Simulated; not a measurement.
# Ba2MnBrO2, PBE0: a self-consistent calculation at fixed positions

Program: an electronic-structure code (development build), plane waves with its own PAW datasets. The cell is a known structure type with other elements put in, at an estimated volume. It was generated, and needn't be a real material.

## Input

Lengths are in Å, energies in eV and positions fractional. Keys for the starting density, mixing and convergence are left out.

```yaml
crystal:
  lattice:
    - [4.2882667, 0.0, 0.0]
    - [-2.14413335, 3.71375272, 0.0]
    - [-2.14413335, 1.23791724, 9.82230356]
  atoms:
    - { symbol: Ba, position: [0.7475, 0.2525, 0.2425] }
    - { symbol: Ba, position: [0.2525, 0.7475, 0.7575] }
    - { symbol: Mn, position: [0.5, 0.5, 0.5], spin: 4.5 }
    - { symbol: Br, position: [0.0, 0.0, 0.0] }
    - { symbol: O, position: [0.439, 0.561, 0.317] }
    - { symbol: O, position: [0.561, 0.439, 0.683] }
kpoints:
  mp_grid: { grid: [5, 5, 2], shift: [0, 0, 0] }
magnetization:
  spin_polarized: true
scf:
  occupations: { method: fermi_dirac }
hamiltonian:
  pseudopotentials: { kind: paw }
  xc: pbe0
basis:
  ecutwfc: 420
```

## Result

- Free energy: -19732.6510 eV per cell, -3288.7752 eV per atom (its zero depends on the PAW datasets)
- Energy extrapolated to zero smearing: -19732.6505 eV per cell
- Valence electrons: 54
- k-points at the start of the run: 18
- Spin: collinear
- Total spin moment of the cell: about 4.0 μB

Electrons near each atom are the smooth valence density's integral over a sphere (radii in Å: Ba 1.40, Mn 1.40, Br 1.40, O 0.95). The spheres may overlap, only waves up to 11 Å⁻¹ are summed, and the values aren't ionic charges. The spin moments are the program's own, from other spheres that don't overlap.

| Atom | Electrons | Spin moment, μB |
|---|---|---|
| Ba 1 | 7.39 | 0.00 |
| Ba 2 | 7.39 | 0.00 |
| Mn 3 | 14.94 | 3.29 |
| Br 4 | 6.15 | 0.00 |
| O 5 | 5.75 | 0.03 |
| O 6 | 5.75 | 0.03 |

Long-wave Fourier components of the smooth valence density, as its integral over the cell times exp(-iG·r), in electrons:

| h k l | d, Å | Re | Im |
|---|---|---|---|
| 0 0 1 | 9.822 | -11.9 | 0.00 |
| 0 0 2 | 4.911 | -2.18 | 0.00 |
| 0 1 0 | 3.685 | -17.2 | 0.00 |
| 1 0 0 | 3.685 | -17.2 | 0.00 |
| 1 -1 -1 | 3.685 | -17.2 | 0.00 |
| 0 1 1 | 3.601 | 13.3 | 0.00 |
| 1 -1 0 | 3.601 | 13.3 | 0.00 |
| 1 0 -1 | 3.601 | 13.3 | 0.00 |
| 0 1 -1 | 3.316 | 22.8 | 0.00 |
| 1 0 1 | 3.316 | 22.8 | 0.00 |
| 1 -1 -2 | 3.316 | 22.8 | 0.00 |
| 0 0 3 | 3.274 | 0.59 | 0.00 |
| 0 1 2 | 3.142 | -4.74 | 0.00 |
| 1 0 -2 | 3.142 | -4.74 | 0.00 |

This state isn't known to be the ground state.
